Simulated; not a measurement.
# NSH3, r2SCAN: a self-consistent calculation at fixed positions

Program: an electronic-structure code (development build), plane waves with its own PAW datasets. The system is an isolated atom, molecule or cluster in a periodic box.

## Input

Lengths are in Å, energies in eV and positions fractional. Keys for the starting density, mixing and convergence are left out.

```yaml
crystal:
  lattice:
    - [11.474083, 0.0, 0.0]
    - [0.0, 11.469944, 0.0]
    - [0.0, 0.0, 10.992623]
  atoms:
    - { symbol: "N", position: [0.514099623, 0.452064566, 0.564200526] }
    - { symbol: S, position: [0.408898044, 0.567260901, 0.543114817] }
    - { symbol: H, position: [0.515581354, 0.409045594, 0.481736368] }
    - { symbol: H, position: [0.591101956, 0.496458448, 0.573192843] }
    - { symbol: H, position: [0.433131626, 0.590954406, 0.426807157] }
kpoints:
  mp_grid: { grid: [1, 1, 1], shift: [0.0, 0.0, 0.0] }
magnetization:
  spin_polarized: false
scf:
  occupations: { method: fermi_dirac }
  lower_state_search: "off"
hamiltonian:
  pseudopotentials: { kind: paw }
  xc: r2scan
basis:
  ecutwfc: 500
```

## Result

- Free energy: -1338.3128 eV per cell, -267.6626 eV per atom (its zero depends on the PAW datasets)
- Energy extrapolated to zero smearing: -1338.3128 eV per cell
- Valence electrons: 14
- k-points at the start of the run: 1
- Spin: not polarised

Electrons near each atom are the smooth valence density's integral over a sphere (radii in Å: N 1.02, S 1.32, H 0.66). The spheres may overlap, only waves up to 11 Å⁻¹ are summed, and the values aren't ionic charges.

| Atom | Electrons |
|---|---|
| N 1 | 5.27 |
| S 2 | 5.63 |
| H 3 | 0.94 |
| H 4 | 0.96 |
| H 5 | 0.78 |

Long-wave Fourier components of the smooth valence density, as its integral over the cell times exp(-iG·r), in electrons:

| h k l | d, Å | Re | Im |
|---|---|---|---|
| 1 0 0 | 11.474 | -12.2 | -2.54 |
| 0 1 0 | 11.470 | -12.4 | 0.84 |
| 0 0 1 | 10.993 | -12.5 | 3.48 |
| 1 1 0 | 8.112 | 12.4 | 1.71 |
| 1 -1 0 | 8.112 | 9.27 | 2.48 |
| 1 0 1 | 7.938 | 11.2 | -0.78 |
| 1 0 -1 | 7.938 | 10.7 | 5.37 |
| 0 1 1 | 7.936 | 11.3 | -3.89 |
| 0 1 -1 | 7.936 | 10.9 | 2.38 |
| 1 1 1 | 6.527 | -11.6 | 1.51 |
| 1 1 -1 | 6.527 | -10.6 | -4.63 |
| 1 -1 1 | 6.527 | -8.26 | 0.25 |
| 1 -1 -1 | 6.527 | -8.36 | -4.76 |
| 2 0 0 | 5.737 | 8.18 | 3.31 |

This state isn't known to be the ground state.
